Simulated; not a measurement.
# CoSi2GeLiAl, r2SCAN: a self-consistent calculation at fixed positions

Program: an electronic-structure code (development build), plane waves with its own PAW datasets. The cell is a stack of two films. It was generated, and needn't be a real material.

## Input

Lengths are in Å, energies in eV and positions fractional. Keys for the starting density, mixing and convergence are left out.

```yaml
crystal:
  lattice:
    - [4.790112, -0.016551, 0.034901]
    - [0.013842, -4.115196, 0.135249]
    - [0.040422, -0.187307, 5.418365]
  atoms:
    - { symbol: Co, position: [0.83327, 0.252714, 0.176535] }
    - { symbol: Si, position: [0.113693, 0.713846, 0.163603] }
    - { symbol: Si, position: [0.550077, 0.799348, 0.17704] }
    - { symbol: Ge, position: [0.538615, 0.605077, 0.777432] }
    - { symbol: Li, position: [0.494739, 0.134216, 0.516433] }
    - { symbol: Al, position: [0.994167, 0.656323, 0.505323] }
kpoints:
  mp_grid: { grid: [4, 5, 4], shift: [0.5, 0.0, 0.5] }
magnetization:
  spin_polarized: false
scf:
  occupations: { method: fermi_dirac }
  lower_state_search: "off"
hamiltonian:
  pseudopotentials: { kind: paw }
  xc: r2scan
basis:
  ecutwfc: 500
```

## Result

- Free energy: -11453.5252 eV per cell, -1908.9209 eV per atom (its zero depends on the PAW datasets)
- Energy extrapolated to zero smearing: -11453.4744 eV per cell
- Valence electrons: 45
- k-points at the start of the run: 40
- Spin: not polarised

Electrons near each atom are the smooth valence density's integral over a sphere (radii in Å: Co 1.39, Si 1.40, Ge 1.40, Li 1.40, Al 1.40). The spheres may overlap, only waves up to 11 Å⁻¹ are summed, and the values aren't ionic charges.

| Atom | Electrons |
|---|---|
| Co 1 | 16.70 |
| Si 2 | 3.89 |
| Si 3 | 3.69 |
| Ge 4 | 12.94 |
| Li 5 | 2.95 |
| Al 6 | 2.38 |

Long-wave Fourier components of the smooth valence density, as its integral over the cell times exp(-iG·r), in electrons:

| h k l | d, Å | Re | Im |
|---|---|---|---|
| 0 0 1 | 5.409 | 7.33 | -6.25 |
| 1 0 0 | 4.790 | -5.28 | 15.0 |
| 0 1 0 | 4.108 | -8.16 | -4.24 |
| 1 0 1 | 3.612 | 9.96 | -10.9 |
| 1 0 -1 | 3.560 | -5.21 | 21.5 |
| 0 1 1 | 3.383 | -17.9 | -10.5 |
| 0 1 -1 | 3.170 | 13.1 | 4.78 |
| 1 1 0 | 3.128 | 15.4 | -12.4 |
| 1 -1 0 | 3.109 | -4.78 | 8.82 |
| 1 1 1 | 2.782 | 8.43 | -9.23 |
| 1 -1 -1 | 2.745 | -4.16 | -13.3 |
| 0 0 2 | 2.704 | -14.8 | -7.85 |
| 1 -1 1 | 2.648 | -0.36 | 22.6 |
| 1 1 -1 | 2.639 | 5.11 | -1.66 |

This state isn't known to be the ground state.
